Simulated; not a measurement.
# PbGeSe4Sn2, Hartree-Fock: a self-consistent calculation at fixed positions

Program: an electronic-structure code (development build), plane waves with its own PAW datasets. The cell is a known structure type with other elements put in, then strained and with its atoms displaced. It was generated, and needn't be a real material.

## Input

Lengths are in Å, energies in eV and positions fractional. Keys for the starting density, mixing and convergence are left out.

```yaml
crystal:
  lattice:
    - [-3.42213, 3.443024, 4.146212]
    - [3.409692, -3.457061, 4.147555]
    - [3.515034, 3.549964, -4.158009]
  atoms:
    - { symbol: Pb, position: [0.013943, 0.989218, 0.986406] }
    - { symbol: Ge, position: [0.494972, 0.51236, 0.978241] }
    - { symbol: Se, position: [0.487626, 0.470485, 0.616054] }
    - { symbol: Se, position: [0.527225, 0.137074, 0.010578] }
    - { symbol: Se, position: [0.867555, 0.826484, 0.39088] }
    - { symbol: Se, position: [0.157004, 0.502452, 0.024428] }
    - { symbol: Sn, position: [0.759619, 0.2594, 0.519651] }
    - { symbol: Sn, position: [0.28202, 0.762436, 0.517966] }
kpoints:
  mp_grid: { grid: [2, 2, 2], shift: [0, 0, 0] }
magnetization:
  spin_polarized: false
scf:
  occupations: { method: fermi_dirac }
hamiltonian:
  pseudopotentials: { kind: paw }
  xc: hf
total_charge: -2
basis:
  ecutwfc: 420
```

## Result

The hybrid ran on the mesh above. Its free energy and density were then corrected to a 4×4×4 mesh, by adding the change that a PBE run showed between the two meshes.

- Free energy: -49645.7591 eV per cell, -6205.7199 eV per atom (its zero depends on the PAW datasets)
- Valence electrons: 122
- k-points at the start of the run: 8
- Spin: not polarised

Electrons near each atom are the smooth valence density's integral over a sphere (radii in Å: Pb 1.40, Ge 1.40, Se 1.40, Sn 1.40). The spheres may overlap, only waves up to 11 Å⁻¹ are summed, and the values aren't ionic charges.

| Atom | Electrons |
|---|---|
| Pb 1 | 11.92 |
| Ge 2 | 13.29 |
| Se 3 | 15.46 |
| Se 4 | 15.30 |
| Se 5 | 15.30 |
| Se 6 | 15.39 |
| Sn 7 | 12.38 |
| Sn 8 | 12.47 |

Long-wave Fourier components of the smooth valence density, as its integral over the cell times exp(-iG·r), in electrons:

| h k l | d, Å | Re | Im |
|---|---|---|---|
| 0 1 -1 | 5.354 | -9.36 | -3.98 |
| 1 0 0 | 5.337 | -13.1 | -1.12 |
| 1 0 -1 | 5.322 | -7.95 | -1.52 |
| 0 1 0 | 5.307 | -12.7 | 1.13 |
| 0 0 1 | 4.986 | 6.48 | 2.54 |
| 1 -1 0 | 4.855 | 8.60 | -1.36 |
| 1 1 -1 | 4.147 | -26.4 | -4.07 |
| 1 -1 1 | 3.495 | 3.04 | 6.22 |
| 1 -1 -1 | 3.461 | 3.57 | 1.99 |
| 1 1 -2 | 3.195 | 26.1 | 29.3 |
| 1 1 0 | 3.181 | 29.2 | 28.9 |
| 0 2 -1 | 3.154 | 38.2 | -33.9 |
| 2 0 -1 | 3.153 | 28.5 | -37.3 |
| 0 1 -2 | 2.953 | 7.44 | -21.6 |

This state isn't known to be the ground state.
